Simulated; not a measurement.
# FeSnAg2S4, a composed functional: a self-consistent calculation at fixed positions

Program: an electronic-structure code (development build), plane waves with its own PAW datasets. The cell is strained, with displaced atoms. It was generated, and needn't be a real material.

## Input

Lengths are in Å, energies in eV and positions fractional. Keys for the starting density, mixing and convergence are left out.

```yaml
crystal:
  lattice:
    - [-0.038171, 5.736383, 0.079362]
    - [5.785138, -0.038171, 0.076322]
    - [2.800619, 2.773339, -5.380517]
  atoms:
    - { symbol: Fe, position: [0.977851, 0.996747, 0.018913] }
    - { symbol: Sn, position: [0.466782, 0.490506, 0.026054] }
    - { symbol: Ag, position: [0.282145, 0.787117, 0.460197] }
    - { symbol: Ag, position: [0.729253, 0.246651, 0.467884] }
    - { symbol: S, position: [0.355159, 0.356957, 0.764408] }
    - { symbol: S, position: [0.627746, 0.105257, 0.246101] }
    - { symbol: S, position: [0.878329, 0.858846, 0.771434] }
    - { symbol: S, position: [0.145963, 0.657118, 0.260591] }
kpoints:
  mp_grid: { grid: [4, 4, 4], shift: [0.5, 0.0, 0.5] }
magnetization:
  spin_polarized: false
scf:
  occupations: { method: methfessel_paxton, width: 0.0177 }
  lower_state_search: "off"
hamiltonian:
  pseudopotentials: { kind: paw }
  xc: { exchange: { rpbe: 0.57, slater: 0.43 }, correlation: pbe }
basis:
  ecutwfc: 420
```

## Result

- Free energy: -28948.2670 eV per cell, -3618.5334 eV per atom (its zero depends on the PAW datasets)
- Energy extrapolated to zero smearing: -28948.2670 eV per cell
- Valence electrons: 92
- k-points at the start of the run: 32
- Spin: not polarised

Electrons near each atom are the smooth valence density's integral over a sphere (radii in Å: Fe 1.40, Sn 1.40, Ag 1.40, S 1.32). The spheres may overlap, only waves up to 11 Å⁻¹ are summed, and the values aren't ionic charges.

| Atom | Electrons |
|---|---|
| Fe 1 | 15.47 |
| Sn 2 | 12.29 |
| Ag 3 | 18.46 |
| Ag 4 | 18.14 |
| S 5 | 5.28 |
| S 6 | 5.69 |
| S 7 | 5.23 |
| S 8 | 5.53 |

Long-wave Fourier components of the smooth valence density, as its integral over the cell times exp(-iG·r), in electrons:

| h k l | d, Å | Re | Im |
|---|---|---|---|
| 0 0 1 | 5.455 | -5.96 | -11.0 |
| 0 1 0 | 5.167 | 8.11 | 0.14 |
| 1 0 0 | 5.136 | -2.28 | -0.91 |
| 0 1 1 | 5.054 | 1.01 | -1.80 |
| 1 0 1 | 5.019 | 7.44 | 1.91 |
| 1 -1 0 | 4.100 | -7.07 | 0.80 |
| 1 1 1 | 4.044 | -6.14 | -2.20 |
| 1 1 0 | 3.310 | 45.4 | 12.4 |
| 1 -1 -1 | 3.279 | 46.4 | -10.5 |
| 1 -1 1 | 3.276 | 47.4 | 19.5 |
| 1 1 2 | 3.191 | 43.2 | -4.67 |
| 0 1 -1 | 3.117 | -0.74 | 1.59 |
| 1 0 -1 | 3.111 | 8.08 | -1.64 |
| 0 1 2 | 3.042 | 4.10 | -0.31 |

This state isn't known to be the ground state.
